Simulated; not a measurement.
# Ce4Ga2Zn10, PBE: a self-consistent calculation at fixed positions

Program: an electronic-structure code (development build), plane waves with its own PAW datasets. The cell is a known structure type with other elements put in, then strained and with its atoms displaced. It was generated, and needn't be a real material.

## Input

Lengths are in Å, energies in eV and positions fractional. Keys for the starting density, mixing and convergence are left out.

```yaml
crystal:
  lattice:
    - [4.541238, 0.013115, -0.041187]
    - [2.246399, -8.508959, 0.171358]
    - [0.08324, 0.210064, -9.208479]
  atoms:
    - { symbol: Ce, position: [0.812421, 0.407146, 0.754213] }
    - { symbol: Ce, position: [0.201365, 0.590578, 0.247537] }
    - { symbol: Ce, position: [0.988113, 0.999795, 0.004937] }
    - { symbol: Ce, position: [0.006983, 0.004698, 0.503469] }
    - { symbol: Ga, position: [0.426585, 0.11242, 0.754242] }
    - { symbol: Ga, position: [0.570808, 0.89016, 0.248749] }
    - { symbol: Zn, position: [0.191735, 0.634125, 0.885259] }
    - { symbol: Zn, position: [0.802605, 0.367622, 0.398067] }
    - { symbol: Zn, position: [0.812962, 0.368448, 0.110851] }
    - { symbol: Zn, position: [0.16835, 0.630612, 0.610556] }
    - { symbol: Zn, position: [0.318842, 0.309992, 0.966477] }
    - { symbol: Zn, position: [0.667697, 0.689611, 0.488166] }
    - { symbol: Zn, position: [0.662903, 0.698802, 0.016284] }
    - { symbol: Zn, position: [0.346854, 0.306654, 0.516215] }
    - { symbol: Zn, position: [0.598626, 0.793915, 0.746712] }
    - { symbol: Zn, position: [0.399584, 0.201583, 0.243631] }
kpoints:
  mp_grid: { grid: [4, 2, 2], shift: [0.5, 0.5, 0.5] }
magnetization:
  spin_polarized: false
scf:
  occupations: { method: fermi_dirac }
  lower_state_search: "off"
hamiltonian:
  pseudopotentials: { kind: paw }
  xc: pbe
basis:
  ecutwfc: 420
```

## Result

- Free energy: -67063.6915 eV per cell, -4191.4807 eV per atom (its zero depends on the PAW datasets)
- Energy extrapolated to zero smearing: -67063.1374 eV per cell
- Valence electrons: 194
- k-points at the start of the run: 8
- Spin: not polarised

Electrons near each atom are the smooth valence density's integral over a sphere (radii in Å: Ce 1.40, Ga 1.40, Zn 1.40). The spheres may overlap, only waves up to 11 Å⁻¹ are summed, and the values aren't ionic charges.

| Atom | Electrons |
|---|---|
| Ce 1 | 9.28 |
| Ce 2 | 9.24 |
| Ce 3 | 9.18 |
| Ce 4 | 9.18 |
| Ga 5 | 11.96 |
| Ga 6 | 11.94 |
| Zn 7 | 11.28 |
| Zn 8 | 11.25 |
| Zn 9 | 11.23 |
| Zn 10 | 11.28 |
| Zn 11 | 11.29 |
| Zn 12 | 11.26 |
| Zn 13 | 11.29 |
| Zn 14 | 11.25 |
| Zn 15 | 11.16 |
| Zn 16 | 11.13 |

Long-wave Fourier components of the smooth valence density, as its integral over the cell times exp(-iG·r), in electrons:

| h k l | d, Å | Re | Im |
|---|---|---|---|
| 0 0 1 | 9.200 | 0.28 | 2.15 |
| 0 1 0 | 8.509 | -18.0 | -0.33 |
| 0 1 -1 | 6.393 | 11.9 | 1.63 |
| 0 1 1 | 6.111 | -9.98 | -1.24 |
| 0 0 2 | 4.600 | 4.77 | -0.10 |
| 1 0 0 | 4.393 | -20.4 | 0.35 |
| 1 1 0 | 4.382 | -27.5 | 0.14 |
| 0 2 0 | 4.254 | -26.2 | -0.33 |
| 0 1 -2 | 4.125 | -17.2 | 0.89 |
| 1 0 1 | 4.010 | 12.2 | -0.21 |
| 0 1 2 | 3.972 | -12.7 | -1.65 |
| 1 1 1 | 3.965 | -7.37 | -1.85 |
| 1 1 -1 | 3.947 | 4.96 | 1.63 |
| 0 2 -1 | 3.930 | -19.6 | 2.77 |

This state isn't known to be the ground state.
